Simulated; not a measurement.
# MgNiF5, r2SCAN: a self-consistent calculation at fixed positions

Program: an electronic-structure code (development build), plane waves with its own PAW datasets. The cell is a known structure type with other elements put in, at an estimated volume. It was generated, and needn't be a real material.

## Input

Lengths are in Å, energies in eV and positions fractional. Keys for the starting density, mixing and convergence are left out.

```yaml
crystal:
  lattice:
    - [0.0, 0.0, 3.49183043]
    - [3.58151563, -3.01728435, 1.74591471]
    - [3.58151563, 3.01728435, -1.74591471]
  atoms:
    - { symbol: Mg, position: [0.0, 0.0, 0.0] }
    - { symbol: Ni, position: [0.0, 0.5, 0.5] }
    - { symbol: F, position: [0.0, 0.74, 0.74] }
    - { symbol: F, position: [0.0, 0.26, 0.26] }
    - { symbol: F, position: [0.5, 0.5, 0.5] }
    - { symbol: F, position: [0.71, 0.79, 0.21] }
    - { symbol: F, position: [0.29, 0.21, 0.79] }
kpoints:
  mp_grid: { grid: [6, 4, 4], shift: [0.5, 0.5, 0.5] }
magnetization:
  spin_polarized: false
scf:
  occupations: { method: fermi_dirac }
  lower_state_search: "off"
hamiltonian:
  pseudopotentials: { kind: paw }
  xc: r2scan
basis:
  ecutwfc: 500
```

## Result

- Free energy: -11823.6580 eV per cell, -1689.0940 eV per atom (its zero depends on the PAW datasets)
- Energy extrapolated to zero smearing: -11823.6229 eV per cell
- Valence electrons: 63
- k-points at the start of the run: 30
- Spin: not polarised

Electrons near each atom are the smooth valence density's integral over a sphere (radii in Å: Mg 1.40, Ni 1.38, F 0.96). The spheres may overlap, only waves up to 11 Å⁻¹ are summed, and the values aren't ionic charges.

| Atom | Electrons |
|---|---|
| Mg 1 | 9.64 |
| Ni 2 | 20.65 |
| F 3 | 6.85 |
| F 4 | 6.85 |
| F 5 | 6.88 |
| F 6 | 6.81 |
| F 7 | 6.81 |

Long-wave Fourier components of the smooth valence density, as its integral over the cell times exp(-iG·r), in electrons:

| h k l | d, Å | Re | Im |
|---|---|---|---|
| 0 0 1 | 4.615 | -11.3 | 0.00 |
| 0 1 0 | 4.615 | -11.3 | 0.00 |
| 0 1 1 | 3.582 | 27.6 | 0.00 |
| 1 0 -1 | 3.139 | -12.7 | 0.00 |
| 1 1 0 | 3.139 | -12.7 | 0.00 |
| 1 0 0 | 3.022 | 23.2 | 0.00 |
| 1 1 -1 | 3.022 | 23.2 | 0.00 |
| 0 1 -1 | 3.017 | 27.3 | 0.00 |
| 1 0 -2 | 2.310 | 1.77 | 0.00 |
| 1 1 1 | 2.310 | 1.77 | 0.00 |
| 1 2 0 | 2.310 | 1.77 | 0.00 |
| 1 -1 -1 | 2.310 | 1.77 | 0.00 |
| 0 0 2 | 2.308 | 5.22 | 0.00 |
| 0 2 0 | 2.308 | 5.22 | 0.00 |

This state isn't known to be the ground state.
